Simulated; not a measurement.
# Ba4OSb2, PBE: a self-consistent calculation at fixed positions

Program: an electronic-structure code (development build), plane waves with its own PAW datasets. The cell matches entry 8104197 of the Crystallography Open Database, at 0.980 times its volume per atom.

## Input

Lengths are in Å, energies in eV and positions fractional. Keys for the starting density, mixing and convergence are left out.

```yaml
crystal:
  lattice:
    - [0.0, 5.081499, 0.0]
    - [5.081499, 0.0, 0.0]
    - [2.54075, 2.54075, -8.912489]
  atoms:
    - { symbol: Ba, position: [0.32751, 0.32751, 0.34498] }
    - { symbol: Ba, position: [0.67249, 0.67249, 0.65502] }
    - { symbol: O, position: [0.5, 0.5, 0.0] }
    - { symbol: Sb, position: [0.1368, 0.1368, 0.7264] }
    - { symbol: Sb, position: [0.8632, 0.8632, 0.2736] }
    - { symbol: Ba, position: [0.5, 0.0, 0.0] }
    - { symbol: Ba, position: [0.0, 0.5, 0.0] }
kpoints:
  mp_grid: { grid: [4, 4, 2], shift: [0.5, 0.5, 0.5] }
magnetization:
  spin_polarized: false
scf:
  occupations: { method: fermi_dirac }
  lower_state_search: "off"
hamiltonian:
  pseudopotentials: { kind: paw }
  xc: pbe
basis:
  ecutwfc: 420
```

## Result

- Free energy: -37342.5030 eV per cell, -5334.6433 eV per atom (its zero depends on the PAW datasets)
- Energy extrapolated to zero smearing: -37342.5026 eV per cell
- Valence electrons: 76
- k-points at the start of the run: 10
- Spin: not polarised

Electrons near each atom are the smooth valence density's integral over a sphere (radii in Å: Ba 1.40, O 0.95, Sb 1.40). The spheres may overlap, only waves up to 11 Å⁻¹ are summed, and the values aren't ionic charges.

| Atom | Electrons |
|---|---|
| Ba 1 | 7.36 |
| Ba 2 | 7.36 |
| O 3 | 5.64 |
| Sb 4 | 13.22 |
| Sb 5 | 13.22 |
| Ba 6 | 7.48 |
| Ba 7 | 7.48 |

Long-wave Fourier components of the smooth valence density, as its integral over the cell times exp(-iG·r), in electrons:

| h k l | d, Å | Re | Im |
|---|---|---|---|
| 0 0 1 | 8.912 | 9.35 | 0.00 |
| 0 1 0 | 4.887 | 4.48 | 0.00 |
| 0 1 1 | 4.887 | 4.48 | 0.00 |
| 1 0 0 | 4.887 | 4.48 | 0.00 |
| 1 0 1 | 4.887 | 4.48 | 0.00 |
| 0 0 2 | 4.456 | -9.48 | 0.00 |
| 0 1 2 | 3.862 | -13.6 | 0.00 |
| 0 1 -1 | 3.862 | -13.6 | 0.00 |
| 1 0 2 | 3.862 | -13.6 | 0.00 |
| 1 0 -1 | 3.862 | -13.6 | 0.00 |
| 1 -1 0 | 3.593 | 25.5 | 0.00 |
| 1 1 1 | 3.593 | 25.5 | 0.00 |
| 1 1 2 | 3.333 | -10.8 | 0.00 |
| 1 -1 1 | 3.333 | -10.8 | 0.00 |

This state isn't known to be the ground state.
